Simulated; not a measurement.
# Rb4Se6, PBE: a self-consistent calculation at fixed positions

Program: an electronic-structure code (development build), plane waves with its own PAW datasets. The cell is strained, with displaced atoms. It was generated, and needn't be a real material.

## Input

Lengths are in Å, energies in eV and positions fractional. Keys for the starting density, mixing and convergence are left out.

```yaml
crystal:
  lattice:
    - [3.900567, 5.526757, -0.045892]
    - [3.816018, -5.465583, -0.04867]
    - [0.096019, -0.002041, -7.80892]
  atoms:
    - { symbol: Rb, position: [0.129504, 0.889653, 0.065862] }
    - { symbol: Rb, position: [0.914178, 0.161278, 0.548319] }
    - { symbol: Se, position: [0.765553, 0.168633, 0.004729] }
    - { symbol: Se, position: [0.241736, 0.771226, 0.53166] }
    - { symbol: Se, position: [0.018781, 0.392681, 0.212647] }
    - { symbol: Se, position: [0.898173, 0.60979, 0.668993] }
    - { symbol: Se, position: [0.624047, 0.921033, 0.176049] }
    - { symbol: Se, position: [0.378907, 0.109077, 0.661843] }
    - { symbol: Rb, position: [0.561328, 0.457851, 0.318347] }
    - { symbol: Rb, position: [0.417394, 0.548078, 0.843195] }
kpoints:
  mp_grid: { grid: [3, 3, 3], shift: [0.5, 0.5, 0.5] }
magnetization:
  spin_polarized: false
scf:
  occupations: { method: fermi_dirac }
  lower_state_search: "off"
hamiltonian:
  pseudopotentials: { kind: paw }
  xc: pbe
basis:
  ecutwfc: 420
```

## Result

- Free energy: -45890.0551 eV per cell, -4589.0055 eV per atom (its zero depends on the PAW datasets)
- Energy extrapolated to zero smearing: -45890.0484 eV per cell
- Valence electrons: 132
- k-points at the start of the run: 14
- Spin: not polarised

Electrons near each atom are the smooth valence density's integral over a sphere (radii in Å: Rb 1.40, Se 1.40). The spheres may overlap, only waves up to 11 Å⁻¹ are summed, and the values aren't ionic charges.

| Atom | Electrons |
|---|---|
| Rb 1 | 7.47 |
| Rb 2 | 7.51 |
| Se 3 | 15.30 |
| Se 4 | 14.97 |
| Se 5 | 15.01 |
| Se 6 | 14.97 |
| Se 7 | 15.38 |
| Se 8 | 15.01 |
| Rb 9 | 7.48 |
| Rb 10 | 7.47 |

Long-wave Fourier components of the smooth valence density, as the integral over the cell of the density times exp(-iG·r), in electrons:

| h k l | d, Å | Re | Im |
|---|---|---|---|
| 0 0 1 | 7.807 | -4.00 | -1.05 |
| 1 0 0 | 6.361 | 5.79 | 4.79 |
| 0 1 0 | 6.268 | 5.99 | -1.67 |
| 1 -1 0 | 5.496 | -33.9 | 2.09 |
| 1 0 1 | 4.980 | 10.5 | 18.9 |
| 0 1 1 | 4.937 | 2.27 | -13.7 |
| 1 0 -1 | 4.884 | -15.4 | 24.0 |
| 0 1 -1 | 4.840 | 13.3 | -12.2 |
| 1 -1 -1 | 4.496 | -31.7 | 18.7 |
| 1 -1 1 | 4.492 | 33.4 | 28.8 |
| 0 0 2 | 3.904 | -4.63 | -41.4 |
| 1 1 0 | 3.857 | -3.20 | -2.13 |
| 1 1 1 | 3.492 | 1.10 | 8.91 |
| 1 1 -1 | 3.425 | 8.24 | 7.75 |

This state isn't known to be the ground state.
